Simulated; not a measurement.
# Co6Sm2B4, PBE +U: a self-consistent calculation at fixed positions

Program: an electronic-structure code (development build), plane waves with its own PAW datasets. The cell matches entry 1510623 of the Crystallography Open Database, at 1.002 times its volume per atom.

## Input

Lengths are in Å, energies in eV and positions fractional. Keys for the starting density, mixing and convergence are left out.

```yaml
crystal:
  lattice:
    - [2.54157872, 4.40214045, 0.0]
    - [-2.54157872, 4.40214045, 3.03348104]
    - [5.08315744, 0.0, 3.03348104]
  atoms:
    - { symbol: Co, position: [0.0, 0.0, 0.5] }
    - { symbol: Co, position: [0.5, 0.5, 0.0] }
    - { symbol: Co, position: [0.25, 0.25, 0.25] }
    - { symbol: Co, position: [0.75, 0.75, 0.75] }
    - { symbol: Co, position: [0.0, 0.5, 0.0] }
    - { symbol: Co, position: [0.5, 0.0, 0.5] }
    - { symbol: Sm, position: [0.0, 0.0, 0.0] }
    - { symbol: Sm, position: [0.5, 0.5, 0.5] }
    - { symbol: B, position: [0.0, 0.6667, 0.3333] }
    - { symbol: B, position: [0.5, 0.1667, 0.8333] }
    - { symbol: B, position: [0.49995, 0.83335, 0.16665] }
    - { symbol: B, position: [0.99995, 0.33335, 0.66665] }
kpoints:
  mp_grid: { grid: [5, 4, 4], shift: [0.5, 0.5, 0.5] }
magnetization:
  spin_polarized: true
scf:
  occupations: { method: cold, width: 0.0237 }
hamiltonian:
  pseudopotentials: { kind: paw }
  xc: pbe
  hubbard:
    projectors: all-electron-ortho-atomic
    sites:
      - { species: Co, l: d, u: 4.0, j: 0.77 }
      - { species: Sm, l: f, u: 6.86, j: 0.69 }
basis:
  ecutwfc: 420
```

## Result

- Free energy: -47858.0230 eV per cell, -3988.1686 eV per atom (its zero depends on the PAW datasets)
- Energy extrapolated to zero smearing: -47858.0229 eV per cell
- Valence electrons: 146
- k-points at the start of the run: 40
- Spin: collinear
- Total spin moment of the cell: about -8.4 μB

Electrons near each atom are the smooth valence density's integral over a sphere (radii in Å: Co 1.39, Sm 1.40, B 1.15). The spheres may overlap, only waves up to 11 Å⁻¹ are summed, and the values aren't ionic charges. The spin moments are the program's own, from other spheres that don't overlap.

| Atom | Electrons | Spin moment, μB |
|---|---|---|
| Co 1 | 17.25 | 1.24 |
| Co 2 | 17.25 | 1.24 |
| Co 3 | 17.24 | -1.26 |
| Co 4 | 17.24 | -1.26 |
| Co 5 | 17.24 | 1.24 |
| Co 6 | 17.24 | 1.24 |
| Sm 7 | 13.74 | -5.13 |
| Sm 8 | 13.74 | -5.13 |
| B 9 | 2.92 | -0.02 |
| B 10 | 2.92 | -0.02 |
| B 11 | 2.92 | -0.02 |
| B 12 | 2.92 | -0.02 |

Long-wave Fourier components of the smooth valence density, as its integral over the cell times exp(-iG·r), in electrons:

| h k l | d, Å | Re | Im |
|---|---|---|---|
| 0 1 -1 | 4.402 | -10.3 | 0.00 |
| 1 0 1 | 4.402 | -10.3 | 0.00 |
| 1 1 0 | 4.402 | -10.3 | 0.00 |
| 0 1 1 | 3.034 | -53.0 | 0.00 |
| 1 -1 2 | 2.542 | -4.91 | 0.00 |
| 1 2 -1 | 2.542 | -4.91 | 0.00 |
| 2 1 1 | 2.542 | -4.84 | 0.00 |
| 0 0 2 | 2.498 | 34.7 | 0.00 |
| 0 2 0 | 2.498 | 34.7 | 0.00 |
| 1 1 2 | 2.498 | 34.6 | 0.00 |
| 1 -1 0 | 2.498 | 34.6 | 0.00 |
| 1 0 -1 | 2.498 | 34.6 | 0.00 |
| 1 2 1 | 2.498 | 34.6 | 0.00 |
| 0 2 -2 | 2.201 | 72.2 | 0.00 |

This state isn't known to be the ground state. An open f shell has many self-consistent states, and a run often ends in a higher one.
